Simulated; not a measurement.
# Pt4Yb4, r2SCAN: a self-consistent calculation at fixed positions

Program: an electronic-structure code (development build), plane waves with its own PAW datasets. The system is an isolated atom, molecule or cluster in a periodic box.

## Input

Lengths are in Å, energies in eV and positions fractional. Keys for the starting density, mixing and convergence are left out.

```yaml
crystal:
  lattice:
    - [12.888301, 0.0, 0.0]
    - [0.0, 12.923692, 0.0]
    - [0.0, 0.0, 13.432612]
  atoms:
    - { symbol: Pt, position: [0.490753966, 0.487540223, 0.512028814] }
    - { symbol: Pt, position: [0.44048036, 0.674673356, 0.592019314] }
    - { symbol: Yb, position: [0.326219973, 0.580648613, 0.429701488] }
    - { symbol: Yb, position: [0.354753291, 0.325326644, 0.539910893] }
    - { symbol: Yb, position: [0.529810154, 0.433884652, 0.313001015] }
    - { symbol: Pt, position: [0.525255337, 0.384489862, 0.686998985] }
    - { symbol: Yb, position: [0.630680383, 0.569115493, 0.623646614] }
    - { symbol: Pt, position: [0.673780027, 0.517999508, 0.430287932] }
kpoints:
  mp_grid: { grid: [1, 1, 1], shift: [0.0, 0.0, 0.0] }
magnetization:
  spin_polarized: false
scf:
  occupations: { method: fermi_dirac, width: 0.0559 }
  lower_state_search: standard
hamiltonian:
  pseudopotentials: { kind: paw }
  xc: r2scan
basis:
  ecutwfc: 500
```

## Result

- Free energy: -105362.9150 eV per cell, -13170.3644 eV per atom (its zero depends on the PAW datasets)
- Energy extrapolated to zero smearing: -105362.8561 eV per cell
- Valence electrons: 168
- k-points at the start of the run: 1
- Spin: not polarised

Electrons near each atom are the smooth valence density's integral over a sphere (radii in Å: Pt 1.40, Yb 1.40). The spheres may overlap, only waves up to 11 Å⁻¹ are summed, and the values aren't ionic charges.

| Atom | Electrons |
|---|---|
| Pt 1 | 17.17 |
| Pt 2 | 16.88 |
| Yb 3 | 22.09 |
| Yb 4 | 22.03 |
| Yb 5 | 22.11 |
| Pt 6 | 16.85 |
| Yb 7 | 22.19 |
| Pt 8 | 16.99 |

Long-wave Fourier components of the smooth valence density, as its integral over the cell times exp(-iG·r), in electrons:

| h k l | d, Å | Re | Im |
|---|---|---|---|
| 0 0 1 | 13.433 | -124 | 10.6 |
| 0 1 0 | 12.924 | -130 | -4.41 |
| 1 0 0 | 12.888 | -123 | -6.65 |
| 0 1 1 | 9.313 | 92.6 | -2.07 |
| 0 1 -1 | 9.313 | 97.0 | -2.89 |
| 1 0 1 | 9.300 | 82.7 | 1.50 |
| 1 0 -1 | 9.300 | 91.2 | 25.0 |
| 1 1 0 | 9.126 | 89.0 | 0.80 |
| 1 -1 0 | 9.126 | 100 | -13.3 |
| 1 1 1 | 7.549 | -48.6 | -5.88 |
| 1 1 -1 | 7.549 | -69.2 | 6.59 |
| 1 -1 1 | 7.549 | -71.0 | 9.51 |
| 1 -1 -1 | 7.549 | -74.5 | -12.3 |
| 0 0 2 | 6.716 | 39.9 | -16.1 |

This state isn't known to be the ground state.
